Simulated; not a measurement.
# LiAl2N6Cl, PBE: a self-consistent calculation at fixed positions

Program: an electronic-structure code (development build), plane waves with its own PAW datasets. The cell is a known structure type with other elements put in, then strained and with its atoms displaced. It was generated, and needn't be a real material.

## Input

Lengths are in Å, energies in eV and positions fractional. Keys for the starting density, mixing and convergence are left out.

```yaml
crystal:
  lattice:
    - [5.242784, -0.099531, -0.049916]
    - [-2.707588, 4.638132, -0.174123]
    - [-0.070045, -0.322581, 7.509544]
  atoms:
    - { symbol: Li, position: [0.984809, 0.980428, 0.999818] }
    - { symbol: Al, position: [0.33035, 0.660522, 0.988895] }
    - { symbol: Al, position: [0.665199, 0.343399, 0.00025] }
    - { symbol: "N", position: [0.000413, 0.646793, 0.133443] }
    - { symbol: "N", position: [0.355833, 0.352214, 0.131857] }
    - { symbol: "N", position: [0.640885, 0.008517, 0.128324] }
    - { symbol: "N", position: [0.364354, 0.004103, 0.866906] }
    - { symbol: "N", position: [0.650355, 0.642715, 0.871736] }
    - { symbol: "N", position: [0.985617, 0.356594, 0.865768] }
    - { symbol: Cl, position: [0.989179, 0.994841, 0.501792] }
kpoints:
  mp_grid: { grid: [4, 4, 3], shift: [0.5, 0.5, 0.5] }
magnetization:
  spin_polarized: false
scf:
  occupations: { method: fermi_dirac }
  lower_state_search: "off"
hamiltonian:
  pseudopotentials: { kind: paw }
  xc: pbe
basis:
  ecutwfc: 420
```

## Result

- Free energy: -4647.8576 eV per cell, -464.7858 eV per atom (its zero depends on the PAW datasets)
- Energy extrapolated to zero smearing: -4647.6955 eV per cell
- Valence electrons: 46
- k-points at the start of the run: 24
- Spin: not polarised

Electrons near each atom are the smooth valence density's integral over a sphere (radii in Å: Li 1.40, Al 1.40, N 1.02, Cl 1.28). The spheres may overlap, only waves up to 11 Å⁻¹ are summed, and the values aren't ionic charges.

| Atom | Electrons |
|---|---|
| Li 1 | 3.50 |
| Al 2 | 3.43 |
| Al 3 | 3.80 |
| N 4 | 4.48 |
| N 5 | 4.43 |
| N 6 | 4.44 |
| N 7 | 4.47 |
| N 8 | 4.51 |
| N 9 | 4.51 |
| Cl 10 | 5.87 |

Long-wave Fourier components of the smooth valence density, as its integral over the cell times exp(-iG·r), in electrons:

| h k l | d, Å | Re | Im |
|---|---|---|---|
| 0 0 1 | 7.487 | 19.8 | 0.27 |
| 1 -1 0 | 4.625 | 3.60 | -0.66 |
| 0 1 0 | 4.573 | 3.97 | 0.10 |
| 1 0 0 | 4.471 | 3.91 | 1.13 |
| 0 1 -1 | 4.062 | -4.94 | -0.05 |
| 1 -1 1 | 3.979 | -5.16 | -0.92 |
| 1 0 -1 | 3.946 | -4.57 | 0.36 |
| 1 -1 -1 | 3.891 | -4.82 | -0.45 |
| 0 1 1 | 3.760 | -4.63 | -0.04 |
| 0 0 2 | 3.744 | 6.80 | 0.08 |
| 1 0 1 | 3.740 | -5.11 | 0.40 |
| 0 1 -2 | 3.028 | 5.17 | 0.79 |
| 1 0 -2 | 2.960 | 5.04 | 0.77 |
| 1 -1 2 | 2.946 | 5.11 | -0.03 |

This state isn't known to be the ground state.
